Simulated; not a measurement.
# Ba2Ti2O6, r2SCAN +U: a self-consistent calculation at fixed positions

Program: an electronic-structure code (development build), plane waves with its own PAW datasets. The cell matches entry 9016152 of the Crystallography Open Database, at 1.044 times its volume per atom.

## Input

Lengths are in Å, energies in eV and positions fractional. Keys for the starting density, mixing and convergence are left out.

```yaml
crystal:
  lattice:
    - [4.06266259, 0.0, 0.0]
    - [0.0115563, 4.0626423, 0.0]
    - [0.0231126, 0.02305172, 8.1252643]
  atoms:
    - { symbol: Ba, position: [0.0, 0.0, 0.0] }
    - { symbol: Ba, position: [0.0, 0.0, 0.5] }
    - { symbol: Ti, position: [0.4845, 0.4845, 0.24225] }
    - { symbol: Ti, position: [0.4845, 0.4845, 0.74225] }
    - { symbol: O, position: [0.5086, 0.5086, 0.00875] }
    - { symbol: O, position: [0.5086, 0.5086, 0.50875] }
    - { symbol: O, position: [0.0175, 0.5086, 0.2543] }
    - { symbol: O, position: [0.0175, 0.5086, 0.7543] }
    - { symbol: O, position: [0.5086, 0.0175, 0.2543] }
    - { symbol: O, position: [0.5086, 0.0175, 0.7543] }
kpoints:
  mp_grid: { grid: [5, 5, 3], shift: [0.5, 0.5, 0.0] }
magnetization:
  spin_polarized: false
scf:
  occupations: { method: fermi_dirac }
hamiltonian:
  pseudopotentials: { kind: paw }
  xc: r2scan
  hubbard:
    projectors: all-electron-ortho-atomic
    sites: [{ species: Ti, l: d, u_eff: 2.61 }]
basis:
  ecutwfc: 500
```

## Result

- Free energy: -20363.1097 eV per cell, -2036.3110 eV per atom (its zero depends on the PAW datasets)
- Energy extrapolated to zero smearing: -20363.1097 eV per cell
- Valence electrons: 80
- k-points at the start of the run: 24
- Spin: not polarised

Electrons near each atom are the smooth valence density's integral over a sphere (radii in Å: Ba 1.40, Ti 1.40, O 0.95). The spheres may overlap, only waves up to 11 Å⁻¹ are summed, and the values aren't ionic charges.

| Atom | Electrons |
|---|---|
| Ba 1 | 7.40 |
| Ba 2 | 7.40 |
| Ti 3 | 11.59 |
| Ti 4 | 11.59 |
| O 5 | 5.74 |
| O 6 | 5.74 |
| O 7 | 5.74 |
| O 8 | 5.74 |
| O 9 | 5.74 |
| O 10 | 5.74 |

Eigenvalues of the Hubbard occupation matrices (for one spin):

- Ti 3 3d: 0.17 0.18 0.18 0.28 0.28
- Ti 4 3d: 0.17 0.18 0.18 0.28 0.28

Long-wave Fourier components of the smooth valence density, as its integral over the cell times exp(-iG·r), in electrons:

| h k l | d, Å | Re | Im |
|---|---|---|---|
| 0 0 2 | 4.063 | -17.0 | -1.74 |
| 1 0 0 | 4.063 | -17.0 | -1.74 |
| 0 1 0 | 4.063 | -17.0 | -1.74 |
| 0 1 2 | 2.877 | 11.1 | 4.70 |
| 1 0 2 | 2.877 | 11.1 | 4.70 |
| 1 1 0 | 2.877 | 11.1 | 4.70 |
| 0 1 -2 | 2.869 | 11.1 | 0.00 |
| 1 0 -2 | 2.869 | 11.1 | 0.00 |
| 1 -1 0 | 2.869 | 11.1 | 0.00 |
| 1 1 2 | 2.352 | 14.6 | -8.28 |
| 1 -1 2 | 2.343 | 14.6 | -2.77 |
| 1 -1 -2 | 2.343 | 14.6 | 2.77 |
| 1 1 -2 | 2.343 | 14.6 | -2.77 |
| 0 0 4 | 2.031 | 30.0 | -0.89 |

This state isn't known to be the ground state.
